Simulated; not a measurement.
# Ga2Mo6, PBE: a self-consistent calculation at fixed positions

Program: an electronic-structure code (development build), plane waves with its own PAW datasets. The cell matches entry 4003974 of the Crystallography Open Database, at 1.031 times its volume per atom.

## Input

Lengths are in Å, energies in eV and positions fractional. Keys for the starting density, mixing and convergence are left out.

```yaml
crystal:
  lattice:
    - [4.988919, 0.0, 0.0]
    - [0.0, 4.988919, 0.0]
    - [0.0, 0.0, 4.988919]
  atoms:
    - { symbol: Ga, position: [0.0, 0.0, 0.0] }
    - { symbol: Ga, position: [0.5, 0.5, 0.5] }
    - { symbol: Mo, position: [0.25, 0.0, 0.5] }
    - { symbol: Mo, position: [0.5, 0.75, 0.0] }
    - { symbol: Mo, position: [0.75, 0.0, 0.5] }
    - { symbol: Mo, position: [0.5, 0.25, 0.0] }
    - { symbol: Mo, position: [0.0, 0.5, 0.75] }
    - { symbol: Mo, position: [0.0, 0.5, 0.25] }
kpoints:
  mp_grid: { grid: [4, 4, 4], shift: [0.5, 0.5, 0.5] }
magnetization:
  spin_polarized: false
scf:
  occupations: { method: fermi_dirac }
  lower_state_search: "off"
hamiltonian:
  pseudopotentials: { kind: paw }
  xc: pbe
basis:
  ecutwfc: 420
```

## Result

- Free energy: -37303.6446 eV per cell, -4662.9556 eV per atom (its zero depends on the PAW datasets)
- Energy extrapolated to zero smearing: -37303.5989 eV per cell
- Valence electrons: 110
- k-points at the start of the run: 4
- Spin: not polarised

Electrons near each atom are the smooth valence density's integral over a sphere (radii in Å: Ga 1.40, Mo 1.40). The spheres may overlap, only waves up to 11 Å⁻¹ are summed, and the values aren't ionic charges.

| Atom | Electrons |
|---|---|
| Ga 1 | 12.52 |
| Ga 2 | 12.52 |
| Mo 3 | 12.77 |
| Mo 4 | 12.77 |
| Mo 5 | 12.77 |
| Mo 6 | 12.77 |
| Mo 7 | 12.77 |
| Mo 8 | 12.77 |

Long-wave Fourier components of the smooth valence density, as its integral over the cell times exp(-iG·r), in electrons:

| h k l | d, Å | Re | Im |
|---|---|---|---|
| 0 1 1 | 3.528 | 1.78 | 0.00 |
| 0 1 -1 | 3.528 | 1.78 | 0.00 |
| 1 0 1 | 3.528 | 1.78 | 0.00 |
| 1 0 -1 | 3.528 | 1.78 | 0.00 |
| 1 1 0 | 3.528 | 1.78 | 0.00 |
| 1 -1 0 | 3.528 | 1.78 | 0.00 |
| 0 0 2 | 2.494 | 28.6 | 0.00 |
| 0 2 0 | 2.494 | 28.6 | 0.00 |
| 2 0 0 | 2.494 | 28.6 | 0.00 |
| 0 1 2 | 2.231 | 20.8 | 0.00 |
| 0 1 -2 | 2.231 | 20.8 | 0.00 |
| 0 2 1 | 2.231 | -20.8 | 0.00 |
| 0 2 -1 | 2.231 | -20.8 | 0.00 |
| 1 0 2 | 2.231 | -20.8 | 0.00 |

This state isn't known to be the ground state.
